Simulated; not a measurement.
# Ti2Cd2, r2SCAN: a self-consistent calculation at fixed positions

Program: an electronic-structure code (development build), plane waves with its own PAW datasets. The cell is strained, with displaced atoms. It was generated, and needn't be a real material.

## Input

Lengths are in Å, energies in eV and positions fractional. Keys for the starting density, mixing and convergence are left out.

```yaml
crystal:
  lattice:
    - [2.898367, 0.036579, -0.001203]
    - [0.036579, 2.979436, 0.039128]
    - [-0.00371, 0.120645, 8.712574]
  atoms:
    - { symbol: Ti, position: [0.006378, 0.422141, 0.613215] }
    - { symbol: Ti, position: [0.464324, 0.064868, 0.399559] }
    - { symbol: Cd, position: [0.989929, 0.494569, 0.123659] }
    - { symbol: Cd, position: [0.528565, 0.935011, 0.889342] }
kpoints:
  mp_grid: { grid: [6, 6, 2], shift: [0.5, 0.5, 0.0] }
magnetization:
  spin_polarized: false
scf:
  occupations: { method: fermi_dirac }
  lower_state_search: "off"
hamiltonian:
  pseudopotentials: { kind: paw }
  xc: r2scan
basis:
  ecutwfc: 500
```

## Result

- Free energy: -21544.9663 eV per cell, -5386.2416 eV per atom (its zero depends on the PAW datasets)
- Energy extrapolated to zero smearing: -21544.9175 eV per cell
- Valence electrons: 64
- k-points at the start of the run: 36
- Spin: not polarised

Electrons near each atom are the smooth valence density's integral over a sphere (radii in Å: Ti 1.40, Cd 1.40). The spheres may overlap, only waves up to 11 Å⁻¹ are summed, and the values aren't ionic charges.

| Atom | Electrons |
|---|---|
| Ti 1 | 10.87 |
| Ti 2 | 10.87 |
| Cd 3 | 18.91 |
| Cd 4 | 18.90 |

Long-wave Fourier components of the smooth valence density, as its integral over the cell times exp(-iG·r), in electrons:

| h k l | d, Å | Re | Im |
|---|---|---|---|
| 0 0 1 | 8.710 | 10.5 | -0.44 |
| 0 0 2 | 4.355 | 7.50 | -0.61 |
| 0 1 0 | 2.978 | -0.84 | -1.39 |
| 0 0 3 | 2.903 | -9.75 | 1.22 |
| 1 0 0 | 2.898 | 0.36 | 1.34 |
| 0 1 1 | 2.841 | -3.72 | 17.4 |
| 0 1 -1 | 2.795 | 2.48 | -0.68 |
| 1 0 -1 | 2.751 | 1.23 | 12.4 |
| 1 0 1 | 2.748 | -1.94 | -4.91 |
| 0 1 2 | 2.490 | -2.85 | 32.4 |
| 0 1 -2 | 2.428 | 7.90 | -32.4 |
| 1 0 -2 | 2.414 | -2.42 | 33.4 |
| 1 0 2 | 2.411 | -2.93 | -33.5 |
| 0 0 4 | 2.178 | -29.1 | 4.76 |

This state isn't known to be the ground state.
